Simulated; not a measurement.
# Hg5PdSi2O7, PBE: a self-consistent calculation at fixed positions

Program: an electronic-structure code (development build), plane waves with its own PAW datasets. The cell is a crystal's, with a point defect. It was generated, and needn't be a real material.

## Input

Lengths are in Å, energies in eV and positions fractional. Keys for the starting density, mixing and convergence are left out.

```yaml
crystal:
  lattice:
    - [5.752583, 3.789344, 0.083589]
    - [5.756468, -3.795292, 0.119994]
    - [2.075277, 0.025265, -5.462118]
  atoms:
    - { symbol: Hg, position: [0.104409, 0.132726, 0.936833] }
    - { symbol: Hg, position: [0.880435, 0.876678, 0.05028] }
    - { symbol: Hg, position: [0.374182, 0.889861, 0.427248] }
    - { symbol: Pd, position: [0.102906, 0.670266, 0.565546] }
    - { symbol: Hg, position: [0.638457, 0.125413, 0.576588] }
    - { symbol: Hg, position: [0.873544, 0.387104, 0.426645] }
    - { symbol: Si, position: [0.651662, 0.642421, 0.881832] }
    - { symbol: Si, position: [0.365961, 0.331729, 0.13313] }
    - { symbol: O, position: [0.30229, 0.32869, 0.883933] }
    - { symbol: O, position: [0.722558, 0.700532, 0.0947] }
    - { symbol: O, position: [0.498763, 0.159924, 0.297354] }
    - { symbol: O, position: [0.869433, 0.5372, 0.723004] }
    - { symbol: O, position: [0.523451, 0.835697, 0.735116] }
    - { symbol: O, position: [0.119247, 0.481651, 0.268468] }
    - { symbol: O, position: [0.522189, 0.474052, 0.010807] }
kpoints:
  mp_grid: { grid: [3, 3, 4], shift: [0.0, 0.0, 0.0] }
magnetization:
  spin_polarized: false
scf:
  occupations: { method: fermi_dirac }
  lower_state_search: "off"
hamiltonian:
  pseudopotentials: { kind: paw }
  xc: pbe
basis:
  ecutwfc: 420
```

## Result

- Free energy: -81279.0870 eV per cell, -5418.6058 eV per atom (its zero depends on the PAW datasets)
- Energy extrapolated to zero smearing: -81279.0452 eV per cell
- Valence electrons: 168
- k-points at the start of the run: 19
- Spin: not polarised

Electrons near each atom are the smooth valence density's integral over a sphere (radii in Å: Hg 1.40, Pd 1.40, Si 1.40, O 0.95). The spheres may overlap, only waves up to 11 Å⁻¹ are summed, and the values aren't ionic charges.

| Atom | Electrons |
|---|---|
| Hg 1 | 18.54 |
| Hg 2 | 18.88 |
| Hg 3 | 18.61 |
| Pd 4 | 17.07 |
| Hg 5 | 18.65 |
| Hg 6 | 18.78 |
| Si 7 | 8.44 |
| Si 8 | 7.72 |
| O 9 | 5.73 |
| O 10 | 5.90 |
| O 11 | 5.99 |
| O 12 | 5.92 |
| O 13 | 5.94 |
| O 14 | 5.80 |
| O 15 | 5.98 |

Long-wave Fourier components of the smooth valence density, as its integral over the cell times exp(-iG·r), in electrons:

| h k l | d, Å | Re | Im |
|---|---|---|---|
| 0 1 0 | 6.225 | 11.1 | 0.61 |
| 1 0 0 | 6.200 | 13.1 | 7.39 |
| 0 0 1 | 5.498 | -13.8 | 0.61 |
| 1 1 0 | 5.415 | -16.5 | 0.51 |
| 1 1 1 | 4.744 | -1.88 | 3.82 |
| 1 0 1 | 4.600 | 13.8 | 0.46 |
| 0 1 1 | 4.566 | 8.00 | 1.24 |
| 1 -1 0 | 3.792 | -19.5 | -6.73 |
| 0 1 -1 | 3.785 | 5.77 | -3.54 |
| 1 0 -1 | 3.755 | 11.0 | -0.66 |
| 1 1 -1 | 3.335 | 3.84 | -0.29 |
| 2 1 1 | 3.280 | -5.86 | -1.27 |
| 1 2 1 | 3.275 | -7.60 | -5.29 |
| 1 2 0 | 3.265 | -1.80 | 0.34 |

This state isn't known to be the ground state.
